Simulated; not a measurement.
# B2Ir2Er, HSE06: a self-consistent calculation at fixed positions

Program: an electronic-structure code (development build), plane waves with its own PAW datasets. The cell is a known structure type with other elements put in, at an estimated volume. It was generated, and needn't be a real material.

## Input

Lengths are in Å, energies in eV and positions fractional. Keys for the starting density, mixing and convergence are left out.

```yaml
crystal:
  lattice:
    - [0.0, 3.63729, 0.0]
    - [3.63729, 0.0, 0.0]
    - [1.818645, 1.818645, -4.856791]
  atoms:
    - { symbol: B, position: [0.378, 0.378, 0.244], spin: 0.0 }
    - { symbol: B, position: [0.622, 0.622, 0.756], spin: 0.0 }
    - { symbol: Ir, position: [0.75, 0.25, 0.5], spin: 1.0 }
    - { symbol: Ir, position: [0.25, 0.75, 0.5], spin: 1.0 }
    - { symbol: Er, position: [0.0, 0.0, 0.0], spin: 3.0 }
kpoints:
  mp_grid: { grid: [5, 5, 4], shift: [0, 0, 0] }
magnetization:
  spin_polarized: true
scf:
  occupations: { method: gaussian, width: 0.0168 }
hamiltonian:
  pseudopotentials: { kind: paw }
  xc: hse06
basis:
  ecutwfc: 420
```

## Result

- Free energy: -36276.4242 eV per cell, -7255.2848 eV per atom (its zero depends on the PAW datasets)
- Energy extrapolated to zero smearing: -36276.4242 eV per cell
- Valence electrons: 62
- k-points at the start of the run: 33
- Spin: collinear
- Total spin moment of the cell: about 3.0 μB

Electrons near each atom are the smooth valence density's integral over a sphere (radii in Å: B 1.15, Ir 1.40, Er 1.40). The spheres may overlap, only waves up to 11 Å⁻¹ are summed, and the values aren't ionic charges. The spin moments are the program's own, from other spheres that don't overlap.

| Atom | Electrons | Spin moment, μB |
|---|---|---|
| B 1 | 3.01 | 0.00 |
| B 2 | 3.01 | 0.00 |
| Ir 3 | 16.66 | 0.00 |
| Ir 4 | 16.66 | 0.00 |
| Er 5 | 19.92 | 3.02 |

Long-wave Fourier components of the smooth valence density, as its integral over the cell times exp(-iG·r), in electrons:

| h k l | d, Å | Re | Im |
|---|---|---|---|
| 0 0 1 | 4.857 | -9.13 | 0.00 |
| 0 1 0 | 3.406 | 13.2 | 0.00 |
| 0 1 1 | 3.406 | 13.2 | 0.00 |
| 1 0 0 | 3.406 | 13.2 | 0.00 |
| 1 0 1 | 3.406 | 13.2 | 0.00 |
| 1 1 1 | 2.572 | -1.87 | 0.00 |
| 1 -1 0 | 2.572 | -1.85 | 0.00 |
| 0 0 2 | 2.428 | 25.7 | 0.00 |
| 0 1 2 | 2.418 | 13.3 | 0.00 |
| 0 1 -1 | 2.418 | 13.3 | 0.00 |
| 1 0 2 | 2.418 | 13.3 | 0.00 |
| 1 0 -1 | 2.418 | 13.3 | 0.00 |
| 1 1 0 | 2.273 | 25.6 | 0.00 |
| 1 -1 1 | 2.273 | 25.6 | 0.00 |

This state isn't known to be the ground state. A hybrid can settle in a wrong state on a partly filled d or f shell, so these values are doubtful.
